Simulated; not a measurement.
# NaOCN, a composed functional: a self-consistent calculation at fixed positions

Program: an electronic-structure code (development build), plane waves with its own PAW datasets. The cell matches entry 1010310 of the Crystallography Open Database, at 1.005 times its volume per atom.

## Input

Lengths are in Å, energies in eV and positions fractional. Keys for the starting density, mixing and convergence are left out.

```yaml
crystal:
  lattice:
    - [1.176905, -3.382458, 0.0]
    - [0.0, 1.895976, -3.038324]
    - [4.272194, 3.382458, 0.0]
  atoms:
    - { symbol: Na, position: [0.5, 0.5, 0.5] }
    - { symbol: O, position: [0.92, 0.08, 0.76] }
    - { symbol: C, position: [0.995, 0.005, 0.985] }
    - { symbol: "N", position: [0.075, 0.925, 0.225] }
kpoints:
  mp_grid: { grid: [6, 6, 4], shift: [0.0, 0.0, 0.0] }
magnetization:
  spin_polarized: false
scf:
  occupations: { method: cold, width: 0.0381 }
  lower_state_search: "off"
hamiltonian:
  pseudopotentials: { kind: paw }
  xc:
    exchange: { pbe: { weight: 1.0, kappa: 0.831, mu: 0.1375 } }
    correlation: pbe
basis:
  ecutwfc: 420
```

## Result

- Free energy: -2662.9063 eV per cell, -665.7266 eV per atom (its zero depends on the PAW datasets)
- Energy extrapolated to zero smearing: -2662.9063 eV per cell
- Valence electrons: 24
- k-points at the start of the run: 47
- Spin: not polarised

Electrons near each atom are the smooth valence density's integral over a sphere (radii in Å: Na 1.40, O 0.95, C 1.06, N 1.02). The spheres may overlap, only waves up to 11 Å⁻¹ are summed, and the values aren't ionic charges.

| Atom | Electrons |
|---|---|
| Na 1 | 8.31 |
| O 2 | 6.15 |
| C 3 | 5.90 |
| N 4 | 5.29 |

Long-wave Fourier components of the smooth valence density, as its integral over the cell times exp(-iG·r), in electrons:

| h k l | d, Å | Re | Im |
|---|---|---|---|
| 0 0 1 | 5.042 | -3.73 | 1.14 |
| 0 1 0 | 3.038 | 2.52 | -0.64 |
| 1 0 0 | 3.038 | 2.52 | 0.64 |
| 1 -1 -1 | 3.038 | 2.52 | -0.64 |
| 0 1 1 | 2.870 | 12.8 | 1.08 |
| 1 0 -1 | 2.870 | 12.8 | -1.08 |
| 1 -1 0 | 2.870 | 12.8 | 1.08 |
| 0 0 2 | 2.521 | 1.13 | -0.26 |
| 0 1 -1 | 2.398 | 5.13 | -0.97 |
| 1 0 1 | 2.398 | 5.13 | 0.97 |
| 1 -1 -2 | 2.398 | 5.13 | -0.97 |
| 0 1 2 | 2.166 | -8.71 | 0.50 |
| 1 -1 1 | 2.166 | -8.71 | 0.50 |
| 1 0 -2 | 2.166 | -8.71 | -0.50 |

This state isn't known to be the ground state.
